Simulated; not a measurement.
# EuAu4Bi8, r2SCAN: a self-consistent calculation at fixed positions

Program: an electronic-structure code (development build), plane waves with its own PAW datasets. The cell is a known structure type with other elements put in, at an estimated volume. It was generated, and needn't be a real material.

## Input

Lengths are in Å, energies in eV and positions fractional. Keys for the starting density, mixing and convergence are left out.

```yaml
crystal:
  lattice:
    - [0.0, 0.0, 6.096158]
    - [5.192369, -5.192369, 3.048079]
    - [5.192369, 5.192369, -3.048079]
  atoms:
    - { symbol: Eu, position: [0.0, 0.0, 0.0] }
    - { symbol: Au, position: [0.5, 0.0, 0.5] }
    - { symbol: Au, position: [0.5, 0.5, 0.0] }
    - { symbol: Au, position: [0.0, 0.0, 0.5] }
    - { symbol: Au, position: [0.0, 0.5, 0.0] }
    - { symbol: Bi, position: [0.0, 0.34717, 0.34717] }
    - { symbol: Bi, position: [0.34717, 0.65283, 0.34717] }
    - { symbol: Bi, position: [0.0, 0.65283, 0.65283] }
    - { symbol: Bi, position: [0.65283, 0.34717, 0.65283] }
    - { symbol: Bi, position: [0.5, 0.78803, 0.78803] }
    - { symbol: Bi, position: [0.28803, 0.21197, 0.78803] }
    - { symbol: Bi, position: [0.5, 0.21197, 0.21197] }
    - { symbol: Bi, position: [0.71197, 0.78803, 0.21197] }
kpoints:
  mp_grid: { grid: [4, 3, 3], shift: [0.5, 0.5, 0.5] }
magnetization:
  spin_polarized: false
scf:
  occupations: { method: gaussian, width: 0.0348 }
hamiltonian:
  pseudopotentials: { kind: paw }
  xc: r2scan
basis:
  ecutwfc: 500
```

## Result

- Free energy: -160713.5068 eV per cell, -12362.5774 eV per atom (its zero depends on the PAW datasets)
- Energy extrapolated to zero smearing: -160713.5022 eV per cell
- Valence electrons: 213
- k-points at the start of the run: 18 (the crystal's symmetry wasn't imposed)
- Spin: not polarised

Electrons near each atom are the smooth valence density's integral over a sphere (radii in Å: Eu 1.40, Au 1.40, Bi 1.40). The spheres may overlap, only waves up to 11 Å⁻¹ are summed, and the values aren't ionic charges.

| Atom | Electrons |
|---|---|
| Eu 1 | 14.66 |
| Au 2 | 17.86 |
| Au 3 | 17.86 |
| Au 4 | 17.86 |
| Au 5 | 17.86 |
| Bi 6 | 12.80 |
| Bi 7 | 12.80 |
| Bi 8 | 12.80 |
| Bi 9 | 12.80 |
| Bi 10 | 12.89 |
| Bi 11 | 12.89 |
| Bi 12 | 12.89 |
| Bi 13 | 12.89 |

Long-wave Fourier components of the smooth valence density, as its integral over the cell times exp(-iG·r), in electrons:

| h k l | d, Å | Re | Im |
|---|---|---|---|
| 0 0 1 | 7.343 | -2.78 | 0.00 |
| 0 1 0 | 7.343 | -2.78 | 0.00 |
| 1 0 0 | 5.257 | -5.66 | 0.00 |
| 1 0 -1 | 5.257 | -5.66 | 0.00 |
| 1 1 0 | 5.257 | -5.66 | 0.00 |
| 1 1 -1 | 5.257 | -5.65 | 0.00 |
| 0 1 1 | 5.192 | -32.6 | 0.00 |
| 0 1 -1 | 5.192 | -32.6 | 0.00 |
| 1 0 1 | 3.694 | 6.14 | 0.00 |
| 1 -1 0 | 3.694 | 6.15 | 0.00 |
| 1 0 -2 | 3.694 | 6.15 | 0.00 |
| 1 1 1 | 3.694 | 6.14 | 0.00 |
| 1 2 0 | 3.694 | 6.16 | 0.00 |
| 1 -1 -1 | 3.694 | 6.14 | 0.00 |

This state isn't known to be the ground state.
